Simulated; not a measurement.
# O6Ba2Te2, r2SCAN: a self-consistent calculation at fixed positions

Program: an electronic-structure code (development build), plane waves with its own PAW datasets. The cell is a slab in vacuum. It was generated, and needn't be a real material.

## Input

Lengths are in Å, energies in eV and positions fractional. Keys for the starting density, mixing and convergence are left out.

```yaml
crystal:
  lattice:
    - [9.26998, 0.0, 0.0]
    - [-0.997488, 4.464671, 0.0]
    - [0.0, 0.0, 20.75665389]
  atoms:
    - { symbol: O, position: [0.294479, 0.164013, 0.40950724] }
    - { symbol: O, position: [0.265111, 0.654504, 0.59049276] }
    - { symbol: O, position: [0.501573, 0.746665, 0.47926607] }
    - { symbol: O, position: [0.088631, 0.075165, 0.51040878] }
    - { symbol: O, position: [0.066075, 0.630226, 0.41255758] }
    - { symbol: O, position: [0.727326, 0.275467, 0.46945656] }
    - { symbol: Ba, position: [0.396536, 0.202493, 0.53366056] }
    - { symbol: Ba, position: [0.960655, 0.519556, 0.5659385] }
    - { symbol: Te, position: [0.085973, 0.060436, 0.41988059] }
    - { symbol: Te, position: [0.696977, 0.862826, 0.4623722] }
kpoints:
  mp_grid: { grid: [2, 4, 1], shift: [0.5, 0.0, 0.0] }
magnetization:
  spin_polarized: false
scf:
  occupations: { method: fermi_dirac, width: 0.089 }
hamiltonian:
  pseudopotentials: { kind: paw }
  xc: r2scan
efield:
  axis: 3
  dipole_correction: true
  amplitude: -0.203
basis:
  ecutwfc: 500
```

## Result

- Free energy: -29327.1236 eV per cell, -2932.7124 eV per atom (its zero depends on the PAW datasets)
- Energy extrapolated to zero smearing: -29327.0033 eV per cell
- Valence electrons: 88
- k-points at the start of the run: 4
- Spin: not polarised

Electrons near each atom are the smooth valence density's integral over a sphere (radii in Å: O 0.95, Ba 1.40, Te 1.40). The spheres may overlap, only waves up to 11 Å⁻¹ are summed, and the values aren't ionic charges.

| Atom | Electrons |
|---|---|
| O 1 | 5.61 |
| O 2 | 5.43 |
| O 3 | 5.72 |
| O 4 | 5.73 |
| O 5 | 5.59 |
| O 6 | 5.68 |
| Ba 7 | 7.32 |
| Ba 8 | 7.29 |
| Te 9 | 14.58 |
| Te 10 | 14.64 |

Long-wave Fourier components of the smooth valence density, as the integral over the cell of the density times exp(-iG·r), in electrons:

| h k l | d, Å | Re | Im |
|---|---|---|---|
| 0 0 1 | 20.757 | -80.5 | -10.1 |
| 0 0 2 | 10.378 | 60.4 | 17.7 |
| 1 0 0 | 9.047 | 10.6 | -8.51 |
| 1 0 1 | 8.293 | -7.91 | 1.63 |
| 1 0 -1 | 8.293 | -8.50 | 9.82 |
| 0 0 3 | 6.919 | -34.2 | -21.0 |
| 1 0 2 | 6.820 | 0.44 | 7.87 |
| 1 0 -2 | 6.820 | 3.38 | -5.00 |
| 1 0 3 | 5.496 | 9.94 | -16.0 |
| 1 0 -3 | 5.496 | 1.94 | -3.97 |
| 0 0 4 | 5.189 | 9.60 | 19.9 |
| 2 0 0 | 4.524 | -1.04 | -15.8 |
| 1 0 4 | 4.501 | -20.4 | 19.2 |
| 1 0 -4 | 4.501 | -4.86 | 13.6 |

This state isn't known to be the ground state.
